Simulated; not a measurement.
# Ru2Li5, PBE: a self-consistent calculation at fixed positions

Program: an electronic-structure code (development build), plane waves with its own PAW datasets. The cell is a known structure type with other elements put in, then strained and with its atoms displaced. It was generated, and needn't be a real material.

## Input

Lengths are in Å, energies in eV and positions fractional. Keys for the starting density, mixing and convergence are left out.

```yaml
crystal:
  lattice:
    - [2.191266, 3.801012, -0.000527]
    - [-2.186464, 3.79824, 0.006139]
    - [-0.010896, -2.528566, 6.115405]
  atoms:
    - { symbol: Ru, position: [0.036805, 0.111307, 0.199931] }
    - { symbol: Ru, position: [0.970841, 0.906136, 0.794306] }
    - { symbol: Li, position: [0.500472, 0.497575, 0.522493] }
    - { symbol: Li, position: [0.152748, 0.261599, 0.620689] }
    - { symbol: Li, position: [0.741976, 0.839173, 0.375152] }
    - { symbol: Li, position: [0.410283, 0.318902, 0.062575] }
    - { symbol: Li, position: [0.676579, 0.676041, 0.969278] }
kpoints:
  mp_grid: { grid: [5, 5, 3], shift: [0.0, 0.5, 0.0] }
magnetization:
  spin_polarized: false
scf:
  occupations: { method: fermi_dirac }
  lower_state_search: "off"
hamiltonian:
  pseudopotentials: { kind: paw }
  xc: pbe
basis:
  ecutwfc: 420
```

## Result

- Free energy: -12777.9135 eV per cell, -1825.4162 eV per atom (its zero depends on the PAW datasets)
- Energy extrapolated to zero smearing: -12777.7784 eV per cell
- Valence electrons: 47
- k-points at the start of the run: 38
- Spin: not polarised

Electrons near each atom are the smooth valence density's integral over a sphere (radii in Å: Ru 1.40, Li 1.40). The spheres may overlap, only waves up to 11 Å⁻¹ are summed, and the values aren't ionic charges.

| Atom | Electrons |
|---|---|
| Ru 1 | 14.97 |
| Ru 2 | 14.94 |
| Li 3 | 2.73 |
| Li 4 | 2.99 |
| Li 5 | 2.93 |
| Li 6 | 2.99 |
| Li 7 | 2.92 |

Long-wave Fourier components of the smooth valence density, as its integral over the cell times exp(-iG·r), in electrons:

| h k l | d, Å | Re | Im |
|---|---|---|---|
| 0 0 1 | 6.117 | 6.91 | -0.03 |
| 1 1 -1 | 3.720 | 17.1 | -1.91 |
| 1 0 0 | 3.715 | 18.6 | 0.63 |
| 0 1 0 | 3.715 | 15.2 | -1.37 |
| 1 1 0 | 3.512 | 11.4 | -0.76 |
| 1 0 -1 | 3.510 | 7.47 | -0.96 |
| 0 1 -1 | 3.500 | 15.7 | 0.08 |
| 0 0 2 | 3.059 | -11.4 | -1.75 |
| 0 1 1 | 2.927 | -5.28 | -0.38 |
| 1 1 -2 | 2.924 | -1.84 | 0.97 |
| 1 0 1 | 2.922 | 2.24 | 1.49 |
| 1 1 1 | 2.642 | -7.50 | 0.95 |
| 1 0 -2 | 2.641 | -10.7 | 1.28 |
| 0 1 -2 | 2.633 | -3.40 | -1.03 |

This state isn't known to be the ground state.
